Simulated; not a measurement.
# Se8In4Zn2, a composed functional: a self-consistent calculation at fixed positions

Program: an electronic-structure code (development build), plane waves with its own PAW datasets. The cell is a slab in vacuum. It was generated, and needn't be a real material.

## Input

Lengths are in Å, energies in eV and positions fractional. Keys for the starting density, mixing and convergence are left out.

```yaml
crystal:
  lattice:
    - [5.781562, 0.0, 0.0]
    - [-0.10899, 5.90735, 0.0]
    - [0.0, 0.0, 21.198694]
  atoms:
    - { symbol: Se, position: [0.661627, 0.816981, 0.228834] }
    - { symbol: Se, position: [0.140198, 0.350643, 0.501233] }
    - { symbol: Se, position: [0.668543, 0.279817, 0.099041] }
    - { symbol: Se, position: [0.16499, 0.774719, 0.368467] }
    - { symbol: Se, position: [0.217864, 0.297992, 0.229653] }
    - { symbol: Se, position: [0.725589, 0.75229, 0.48695] }
    - { symbol: Se, position: [0.194201, 0.837122, 0.112987] }
    - { symbol: Se, position: [0.68912, 0.345213, 0.370751] }
    - { symbol: In, position: [0.942834, 0.551671, 0.177945] }
    - { symbol: In, position: [0.434316, 0.057811, 0.42821] }
    - { symbol: Zn, position: [0.902184, 0.06545, 0.034741] }
    - { symbol: Zn, position: [0.437658, 0.59174, 0.307105] }
    - { symbol: In, position: [0.43298, 0.54683, 0.034534] }
    - { symbol: In, position: [0.906174, 0.060898, 0.319] }
kpoints:
  mp_grid: { grid: [3, 3, 1], shift: [0.0, 0.5, 0.0] }
magnetization:
  spin_polarized: false
scf:
  occupations: { method: fermi_dirac, width: 0.05 }
  lower_state_search: "off"
hamiltonian:
  pseudopotentials: { kind: paw }
  xc: { exchange: b88, correlation: pbe }
basis:
  ecutwfc: 420
```

## Result

- Free energy: -72968.0879 eV per cell, -5212.0063 eV per atom (its zero depends on the PAW datasets)
- Energy extrapolated to zero smearing: -72968.0434 eV per cell
- Valence electrons: 204
- k-points at the start of the run: 5
- Spin: not polarised

Electrons near each atom are the smooth valence density's integral over a sphere (radii in Å: Se 1.40, In 1.40, Zn 1.40). The spheres may overlap, only waves up to 11 Å⁻¹ are summed, and the values aren't ionic charges.

| Atom | Electrons |
|---|---|
| Se 1 | 15.03 |
| Se 2 | 14.60 |
| Se 3 | 15.08 |
| Se 4 | 15.11 |
| Se 5 | 14.98 |
| Se 6 | 14.64 |
| Se 7 | 14.91 |
| Se 8 | 15.14 |
| In 9 | 11.54 |
| In 10 | 11.40 |
| Zn 11 | 10.97 |
| Zn 12 | 11.31 |
| In 13 | 11.40 |
| In 14 | 11.51 |

Long-wave Fourier components of the smooth valence density, as the integral over the cell of the density times exp(-iG·r), in electrons:

| h k l | d, Å | Re | Im |
|---|---|---|---|
| 0 0 1 | 21.199 | -15.8 | -120 |
| 0 0 2 | 10.599 | 10.9 | 1.91 |
| 0 0 3 | 7.066 | -4.81 | -35.3 |
| 0 1 0 | 5.907 | -7.46 | 2.97 |
| 1 0 0 | 5.781 | 0.16 | 4.19 |
| 0 1 1 | 5.691 | 5.68 | 0.71 |
| 0 1 -1 | 5.691 | -4.60 | -6.05 |
| 1 0 1 | 5.577 | 2.97 | 2.70 |
| 1 0 -1 | 5.577 | -0.96 | 1.22 |
| 0 0 4 | 5.300 | 7.54 | -14.7 |
| 0 1 2 | 5.160 | 1.25 | -0.53 |
| 0 1 -2 | 5.160 | 4.48 | -13.4 |
| 1 0 2 | 5.075 | -2.02 | -7.37 |
| 1 0 -2 | 5.075 | -1.99 | 12.8 |

This state isn't known to be the ground state.
